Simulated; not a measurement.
# Co7Lu3B2, LDA +U: a self-consistent calculation at fixed positions

Program: an electronic-structure code (development build), plane waves with its own PAW datasets. The cell is a slab in vacuum. It was generated, and needn't be a real material.

## Input

Lengths are in Å, energies in eV and positions fractional. Keys for the starting density, mixing and convergence are left out.

```yaml
crystal:
  lattice:
    - [5.193939, 0.0, 0.0]
    - [-2.395845, -7.397659, 0.0]
    - [0.0, 0.0, 21.03330613]
  atoms:
    - { symbol: Co, position: [0.560229, 0.110418, 0.56521964] }
    - { symbol: Lu, position: [0.324176, 0.543733, 0.47961878] }
    - { symbol: Co, position: [0.685506, 0.826864, 0.56181225] }
    - { symbol: Co, position: [0.187948, 0.77395, 0.5675431] }
    - { symbol: Co, position: [0.916897, 0.744514, 0.44733967] }
    - { symbol: Co, position: [0.497736, 0.415864, 0.58803955] }
    - { symbol: Co, position: [0.728195, 0.359779, 0.49629119] }
    - { symbol: Co, position: [0.023377, 0.409144, 0.59587903] }
    - { symbol: B, position: [0.771629, 0.51183, 0.40412097] }
    - { symbol: B, position: [0.849775, 0.619521, 0.55075482] }
    - { symbol: Lu, position: [0.526119, 0.932545, 0.4478377] }
    - { symbol: Lu, position: [0.086487, 0.110865, 0.50295624] }
kpoints:
  mp_grid: { grid: [4, 3, 1], shift: [0.0, 0.5, 0.0] }
magnetization:
  spin_polarized: false
scf:
  occupations: { method: gaussian, width: 0.0393 }
  lower_state_search: "off"
hamiltonian:
  pseudopotentials: { kind: paw }
  xc: lda
  hubbard:
    projectors: all-electron-ortho-atomic
    sites: [{ species: Co, l: d, u_eff: 3.4 }]
efield:
  axis: 3
  dipole_correction: true
basis:
  ecutwfc: 420
```

## Result

- Free energy: -79186.4759 eV per cell, -6598.8730 eV per atom (its zero depends on the PAW datasets)
- Energy extrapolated to zero smearing: -79186.4710 eV per cell
- Valence electrons: 200
- k-points at the start of the run: 7
- Spin: not polarised

Electrons near each atom are the smooth valence density's integral over a sphere (radii in Å: Co 1.39, Lu 1.40, B 1.15). The spheres may overlap, only waves up to 11 Å⁻¹ are summed, and the values aren't ionic charges.

| Atom | Electrons |
|---|---|
| Co 1 | 16.55 |
| Lu 2 | 22.89 |
| Co 3 | 16.67 |
| Co 4 | 16.75 |
| Co 5 | 16.69 |
| Co 6 | 16.58 |
| Co 7 | 16.77 |
| Co 8 | 16.37 |
| B 9 | 2.33 |
| B 10 | 2.93 |
| Lu 11 | 22.91 |
| Lu 12 | 22.88 |

Eigenvalues of the Hubbard occupation matrices (for one spin):

- Co 1 3d: 0.64 0.69 0.87 0.90 0.92
- Co 3 3d: 0.68 0.72 0.84 0.88 0.91
- Co 4 3d: 0.63 0.72 0.85 0.88 0.93
- Co 5 3d: 0.70 0.73 0.83 0.85 0.90
- Co 6 3d: 0.62 0.76 0.83 0.90 0.92
- Co 7 3d: 0.68 0.71 0.83 0.88 0.89
- Co 8 3d: 0.61 0.68 0.89 0.90 0.94

Long-wave Fourier components of the smooth valence density, as its integral over the cell times exp(-iG·r), in electrons:

| h k l | d, Å | Re | Im |
|---|---|---|---|
| 0 0 1 | 21.033 | -185 | 21.2 |
| 0 0 2 | 10.517 | 146 | -34.7 |
| 0 1 0 | 7.398 | -4.02 | 9.81 |
| 0 0 3 | 7.011 | -93.8 | 35.4 |
| 0 1 1 | 6.979 | 11.6 | -17.6 |
| 0 1 -1 | 6.979 | -8.21 | -0.92 |
| 0 1 2 | 6.051 | -12.9 | 20.2 |
| 0 1 -2 | 6.051 | 20.8 | -5.63 |
| 0 0 4 | 5.258 | 41.1 | -23.0 |
| 0 1 3 | 5.089 | 9.83 | -14.5 |
| 0 1 -3 | 5.089 | -28.4 | 8.41 |
| 1 0 0 | 4.941 | -13.9 | 3.25 |
| 1 -1 0 | 4.858 | -11.5 | 8.48 |
| 1 0 1 | 4.810 | 14.8 | -3.26 |

This state isn't known to be the ground state.
